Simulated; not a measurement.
# Ti2Ru2, a composed functional: a self-consistent calculation at fixed positions

Program: an electronic-structure code (development build), plane waves with its own PAW datasets. The cell is disordered. It was generated, and needn't be a real material.

## Input

Lengths are in Å, energies in eV and positions fractional. Keys for the starting density, mixing and convergence are left out.

```yaml
crystal:
  lattice:
    - [4.580041, 0.220479, -0.171423]
    - [-0.22241, 3.674327, 0.128859]
    - [-0.742543, 0.748678, 3.548945]
  atoms:
    - { symbol: Ti, position: [0.274491, 0.916588, 0.125205] }
    - { symbol: Ti, position: [0.798827, 0.20024, 0.205299] }
    - { symbol: Ru, position: [0.440831, 0.311147, 0.578316] }
    - { symbol: Ru, position: [0.990535, 0.588442, 0.658456] }
kpoints:
  mp_grid: { grid: [4, 5, 5], shift: [0.5, 0.5, 0.0] }
magnetization:
  spin_polarized: false
scf:
  occupations: { method: fermi_dirac }
  lower_state_search: "off"
hamiltonian:
  pseudopotentials: { kind: paw }
  xc: { exchange: r2scan, correlation: pbesol }
basis:
  ecutwfc: 500
```

## Result

- Free energy: -16811.5693 eV per cell, -4202.8923 eV per atom (its zero depends on the PAW datasets)
- Energy extrapolated to zero smearing: -16811.5179 eV per cell
- Valence electrons: 56
- k-points at the start of the run: 50
- Spin: not polarised

Electrons near each atom are the smooth valence density's integral over a sphere (radii in Å: Ti 1.40, Ru 1.40). The spheres may overlap, only waves up to 11 Å⁻¹ are summed, and the values aren't ionic charges.

| Atom | Electrons |
|---|---|
| Ti 1 | 11.48 |
| Ti 2 | 11.49 |
| Ru 3 | 15.69 |
| Ru 4 | 15.62 |

Long-wave Fourier components of the smooth valence density, as its integral over the cell times exp(-iG·r), in electrons:

| h k l | d, Å | Re | Im |
|---|---|---|---|
| 1 0 0 | 4.465 | 2.22 | -4.17 |
| 0 1 0 | 3.565 | -3.92 | -8.23 |
| 0 0 1 | 3.491 | -7.67 | 0.76 |
| 1 0 -1 | 3.120 | -0.23 | -2.97 |
| 0 1 1 | 2.882 | 8.31 | -9.20 |
| 1 1 0 | 2.849 | 1.48 | 7.19 |
| 1 -1 0 | 2.727 | -10.9 | -12.9 |
| 1 -1 -1 | 2.611 | -12.6 | 0.62 |
| 1 0 1 | 2.486 | 4.34 | 1.63 |
| 1 1 1 | 2.268 | -3.49 | -23.6 |
| 2 0 0 | 2.232 | 2.22 | 10.4 |
| 0 1 -1 | 2.230 | 12.3 | 15.1 |
| 1 1 -1 | 2.151 | 14.9 | 0.36 |
| 2 0 -1 | 2.115 | -13.5 | -17.3 |

This state isn't known to be the ground state.
